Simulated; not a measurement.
# SnSrLi2Se4, r2SCAN: a self-consistent calculation at fixed positions

Program: an electronic-structure code (development build), plane waves with its own PAW datasets. The cell is a known structure type with other elements put in, at an estimated volume. It was generated, and needn't be a real material.

## Input

Lengths are in Å, energies in eV and positions fractional. Keys for the starting density, mixing and convergence are left out.

```yaml
crystal:
  lattice:
    - [-3.429916, 3.429916, 4.078402]
    - [3.429916, -3.429916, 4.078402]
    - [3.429916, 3.429916, -4.078402]
  atoms:
    - { symbol: Sn, position: [0.0, 0.0, 0.0] }
    - { symbol: Sr, position: [0.5, 0.5, 0.0] }
    - { symbol: Li, position: [0.25, 0.75, 0.5] }
    - { symbol: Li, position: [0.75, 0.25, 0.5] }
    - { symbol: Se, position: [0.03526, 0.03526, 0.4132] }
    - { symbol: Se, position: [0.96474, 0.37794, 0.0] }
    - { symbol: Se, position: [0.62206, 0.62206, 0.5868] }
    - { symbol: Se, position: [0.37794, 0.96474, 0.0] }
kpoints:
  mp_grid: { grid: [4, 4, 4], shift: [0.0, 0.0, 0.0] }
magnetization:
  spin_polarized: false
scf:
  occupations: { method: fermi_dirac, width: 0.0134 }
  lower_state_search: "off"
hamiltonian:
  pseudopotentials: { kind: paw }
  xc: r2scan
basis:
  ecutwfc: 500
```

## Result

- Free energy: -31926.9057 eV per cell, -3990.8632 eV per atom (its zero depends on the PAW datasets)
- Energy extrapolated to zero smearing: -31926.9057 eV per cell
- Valence electrons: 94
- k-points at the start of the run: 13
- Spin: not polarised

Electrons near each atom are the smooth valence density's integral over a sphere (radii in Å: Sn 1.40, Sr 1.40, Li 1.40, Se 1.40). The spheres may overlap, only waves up to 11 Å⁻¹ are summed, and the values aren't ionic charges.

| Atom | Electrons |
|---|---|
| Sn 1 | 12.47 |
| Sr 2 | 7.96 |
| Li 3 | 2.78 |
| Li 4 | 2.78 |
| Se 5 | 15.19 |
| Se 6 | 15.19 |
| Se 7 | 15.19 |
| Se 8 | 15.19 |

Long-wave Fourier components of the smooth valence density, as its integral over the cell times exp(-iG·r), in electrons:

| h k l | d, Å | Re | Im |
|---|---|---|---|
| 0 1 0 | 5.250 | 11.1 | 0.00 |
| 0 1 -1 | 5.250 | 11.1 | 0.00 |
| 1 0 0 | 5.250 | 11.1 | 0.00 |
| 1 0 -1 | 5.250 | 11.1 | 0.00 |
| 1 -1 0 | 4.851 | 17.2 | 0.00 |
| 0 0 1 | 4.851 | 17.2 | 0.00 |
| 1 1 -1 | 4.078 | -16.5 | 0.00 |
| 1 -1 -1 | 3.430 | -22.4 | 0.00 |
| 1 -1 1 | 3.430 | -22.4 | 0.00 |
| 0 2 -1 | 3.122 | 15.2 | 34.9 |
| 1 1 0 | 3.122 | 15.2 | -34.9 |
| 1 1 -2 | 3.122 | 15.2 | -34.9 |
| 2 0 -1 | 3.122 | 15.2 | 34.9 |
| 0 1 1 | 2.871 | -1.22 | -18.8 |

This state isn't known to be the ground state.
